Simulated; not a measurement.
# S4Nb2Sn2, PBE: a self-consistent calculation at fixed positions

Program: an electronic-structure code (development build), plane waves with its own PAW datasets. The cell is strained, with displaced atoms. It was generated, and needn't be a real material.

## Input

Lengths are in Å, energies in eV and positions fractional. Keys for the starting density, mixing and convergence are left out.

```yaml
crystal:
  lattice:
    - [3.458248, 0.009441, 0.014444]
    - [-1.720948, 2.846702, -0.020336]
    - [0.07548, -0.079131, 17.610954]
  atoms:
    - { symbol: S, position: [0.001293, 0.027091, 0.166297] }
    - { symbol: S, position: [0.000104, 0.990869, 0.661488] }
    - { symbol: S, position: [0.033505, 0.001906, 0.339375] }
    - { symbol: S, position: [0.994807, 0.013745, 0.833827] }
    - { symbol: Nb, position: [0.305988, 0.648482, 0.25142] }
    - { symbol: Nb, position: [0.660186, 0.321763, 0.749347] }
    - { symbol: Sn, position: [0.983914, 0.974063, 0.002071] }
    - { symbol: Sn, position: [0.027022, 0.043348, 0.496556] }
kpoints:
  mp_grid: { grid: [6, 6, 1], shift: [0.0, 0.5, 0.5] }
magnetization:
  spin_polarized: false
scf:
  occupations: { method: fermi_dirac }
  lower_state_search: "off"
hamiltonian:
  pseudopotentials: { kind: paw }
  xc: pbe
basis:
  ecutwfc: 420
```

## Result

- Free energy: -24767.9425 eV per cell, -3095.9928 eV per atom (its zero depends on the PAW datasets)
- Energy extrapolated to zero smearing: -24767.8790 eV per cell
- Valence electrons: 78
- k-points at the start of the run: 18
- Spin: not polarised

Electrons near each atom are the smooth valence density's integral over a sphere (radii in Å: S 1.32, Nb 1.40, Sn 1.40). The spheres may overlap, only waves up to 11 Å⁻¹ are summed, and the values aren't ionic charges.

| Atom | Electrons |
|---|---|
| S 1 | 5.53 |
| S 2 | 5.46 |
| S 3 | 5.50 |
| S 4 | 5.51 |
| Nb 5 | 11.56 |
| Nb 6 | 11.52 |
| Sn 7 | 12.04 |
| Sn 8 | 12.06 |

Long-wave Fourier components of the smooth valence density, as the integral over the cell of the density times exp(-iG·r), in electrons:

| h k l | d, Å | Re | Im |
|---|---|---|---|
| 0 0 1 | 17.610 | -0.49 | -0.46 |
| 0 0 2 | 8.805 | -8.19 | 0.36 |
| 0 0 3 | 5.870 | 0.38 | -1.28 |
| 0 0 4 | 4.402 | 30.3 | 0.24 |
| 0 0 5 | 3.522 | 0.51 | -1.57 |
| 1 0 0 | 2.964 | 20.2 | -1.66 |
| 1 -1 0 | 2.950 | 18.8 | 0.29 |
| 0 0 6 | 2.935 | 12.9 | 0.50 |
| 1 0 1 | 2.924 | -12.3 | 1.01 |
| 1 0 -1 | 2.922 | 12.3 | 3.93 |
| 1 -1 1 | 2.915 | 10.8 | -0.69 |
| 1 -1 -1 | 2.903 | -10.9 | -0.56 |
| 0 1 0 | 2.851 | 18.0 | -1.96 |
| 0 1 -1 | 2.819 | -10.3 | 2.14 |

This state isn't known to be the ground state.
